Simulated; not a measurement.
# Au2Co2S4, PBE +U: a self-consistent calculation at fixed positions

Program: an electronic-structure code (development build), plane waves with its own PAW datasets. The cell is a known structure type with other elements put in, at an estimated volume. It was generated, and needn't be a real material.

## Input

Lengths are in Å, energies in eV and positions fractional. Keys for the starting density, mixing and convergence are left out.

```yaml
crystal:
  lattice:
    - [1.72737285, 2.99189828, 0.0]
    - [5.18211855, -2.99189828, 0.0]
    - [0.0, 0.0, 6.75156017]
  symmetry: { detect: false, time_reversal: true }
  atoms:
    - { symbol: Au, position: [0.0, 0.3333, 0.545] }
    - { symbol: Au, position: [0.5, 0.8333, 0.545] }
    - { symbol: Co, position: [0.0, 0.0, 0.0], spin: 3.0 }
    - { symbol: Co, position: [0.5, 0.5, 0.0], spin: 3.0 }
    - { symbol: S, position: [0.0, 0.3333, 0.186] }
    - { symbol: S, position: [0.5, 0.8333, 0.186] }
    - { symbol: S, position: [0.0, 0.6667, 0.814] }
    - { symbol: S, position: [0.5, 0.1667, 0.814] }
kpoints:
  mp_grid: { grid: [5, 3, 3], shift: [0.5, 0.5, 0.5] }
magnetization:
  spin_polarized: true
scf:
  occupations: { method: fermi_dirac }
  lower_state_search: "off"
hamiltonian:
  pseudopotentials: { kind: paw }
  xc: pbe
  hubbard:
    projectors: all-electron-ortho-atomic
    sites:
      - { l: d, u: 1.89, j: 0.61, site: 2 }
      - { l: d, u: 1.89, j: 0.61, site: 3 }
basis:
  ecutwfc: 420
```

## Result

- Free energy: -40158.2722 eV per cell, -5019.7840 eV per atom (its zero depends on the PAW datasets)
- Energy extrapolated to zero smearing: -40158.2434 eV per cell
- Valence electrons: 96
- k-points at the start of the run: 23
- Spin: collinear, with every site's spin moment under 0.01 μB

Electrons near each atom are the smooth valence density's integral over a sphere (radii in Å: Au 1.40, Co 1.39, S 1.32). The spheres may overlap, only waves up to 11 Å⁻¹ are summed, and the values aren't ionic charges.

| Atom | Electrons |
|---|---|
| Au 1 | 17.74 |
| Au 2 | 17.74 |
| Co 3 | 16.81 |
| Co 4 | 16.81 |
| S 5 | 5.36 |
| S 6 | 5.36 |
| S 7 | 5.39 |
| S 8 | 5.39 |

Long-wave Fourier components of the smooth valence density, as its integral over the cell times exp(-iG·r), in electrons:

| h k l | d, Å | Re | Im |
|---|---|---|---|
| 0 0 1 | 6.752 | 6.81 | 9.49 |
| 0 0 2 | 3.376 | 39.8 | -13.8 |
| 1 -1 0 | 2.992 | 8.37 | 20.2 |
| 0 2 0 | 2.992 | 8.35 | 20.2 |
| 1 1 0 | 2.992 | 8.37 | -20.2 |
| 1 -1 1 | 2.735 | 34.2 | -20.9 |
| 1 -1 -1 | 2.735 | 30.8 | -14.8 |
| 0 2 1 | 2.735 | 34.2 | -20.9 |
| 0 2 -1 | 2.735 | 30.8 | -14.8 |
| 1 1 1 | 2.735 | 30.8 | 14.8 |
| 1 1 -1 | 2.735 | 34.2 | 20.9 |
| 0 0 3 | 2.251 | 4.78 | 12.7 |
| 1 -1 2 | 2.239 | 26.4 | 16.9 |
| 1 -1 -2 | 2.239 | 4.47 | 7.88 |

This state isn't known to be the ground state.
